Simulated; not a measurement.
# TbAu2O8K3, r2SCAN: a self-consistent calculation at fixed positions

Program: an electronic-structure code (development build), plane waves with its own PAW datasets. The cell is a known structure type with other elements put in, at an estimated volume. It was generated, and needn't be a real material.

## Input

Lengths are in Å, energies in eV and positions fractional. Keys for the starting density, mixing and convergence are left out.

```yaml
crystal:
  lattice:
    - [5.967906, 0.0, 0.0]
    - [-2.983953, 5.168363, 0.0]
    - [0.0, 0.0, 7.690141]
  atoms:
    - { symbol: Tb, position: [0.0, 0.0, 0.5] }
    - { symbol: Au, position: [0.6667, 0.3333, 0.748] }
    - { symbol: Au, position: [0.3333, 0.6667, 0.252] }
    - { symbol: O, position: [0.6667, 0.3333, 0.96] }
    - { symbol: O, position: [0.3333, 0.6667, 0.04] }
    - { symbol: O, position: [0.349, 0.1744, 0.676] }
    - { symbol: O, position: [0.8256, 0.1746, 0.676] }
    - { symbol: O, position: [0.8254, 0.651, 0.676] }
    - { symbol: O, position: [0.1744, 0.349, 0.324] }
    - { symbol: O, position: [0.1746, 0.8256, 0.324] }
    - { symbol: O, position: [0.651, 0.8254, 0.324] }
    - { symbol: K, position: [0.6667, 0.3333, 0.2931] }
    - { symbol: K, position: [0.3333, 0.6667, 0.7069] }
    - { symbol: K, position: [0.0, 0.0, 0.0] }
kpoints:
  mp_grid: { grid: [4, 4, 3], shift: [0.0, 0.0, 0.0] }
magnetization:
  spin_polarized: false
scf:
  occupations: { method: fermi_dirac, width: 0.0267 }
  lower_state_search: standard
hamiltonian:
  pseudopotentials: { kind: paw }
  xc: r2scan
total_charge: 1
basis:
  ecutwfc: 500
```

## Result

- Free energy: -45443.8408 eV per cell, -3245.9886 eV per atom (its zero depends on the PAW datasets)
- Energy extrapolated to zero smearing: -45443.8160 eV per cell
- Valence electrons: 131
- k-points at the start of the run: 17
- Spin: not polarised

Electrons near each atom are the smooth valence density's integral over a sphere (radii in Å: Tb 1.40, Au 1.40, O 0.95, K 1.40). The spheres may overlap, only waves up to 11 Å⁻¹ are summed, and the values aren't ionic charges.

| Atom | Electrons |
|---|---|
| Tb 1 | 16.90 |
| Au 2 | 20.28 |
| Au 3 | 20.28 |
| O 4 | 5.90 |
| O 5 | 5.90 |
| O 6 | 5.83 |
| O 7 | 5.84 |
| O 8 | 5.83 |
| O 9 | 5.83 |
| O 10 | 5.84 |
| O 11 | 5.83 |
| K 12 | 7.82 |
| K 13 | 7.82 |
| K 14 | 7.78 |

Long-wave Fourier components of the smooth valence density, as its integral over the cell times exp(-iG·r), in electrons:

| h k l | d, Å | Re | Im |
|---|---|---|---|
| 0 0 1 | 7.690 | -18.3 | 0.00 |
| 0 1 0 | 5.168 | -1.84 | 0.00 |
| 1 0 0 | 5.168 | -1.84 | 0.00 |
| 1 -1 0 | 5.168 | -1.88 | 0.00 |
| 0 1 1 | 4.290 | 12.8 | 0.00 |
| 0 1 -1 | 4.290 | -38.1 | 0.00 |
| 1 0 1 | 4.290 | -38.1 | 0.00 |
| 1 0 -1 | 4.290 | 12.8 | 0.00 |
| 1 -1 1 | 4.290 | 12.7 | 0.00 |
| 1 -1 -1 | 4.290 | -38.0 | 0.00 |
| 0 0 2 | 3.845 | -27.2 | 0.00 |
| 0 1 2 | 3.085 | 28.0 | 0.00 |
| 0 1 -2 | 3.085 | 26.3 | 0.00 |
| 1 0 2 | 3.085 | 26.3 | 0.00 |

This state isn't known to be the ground state.
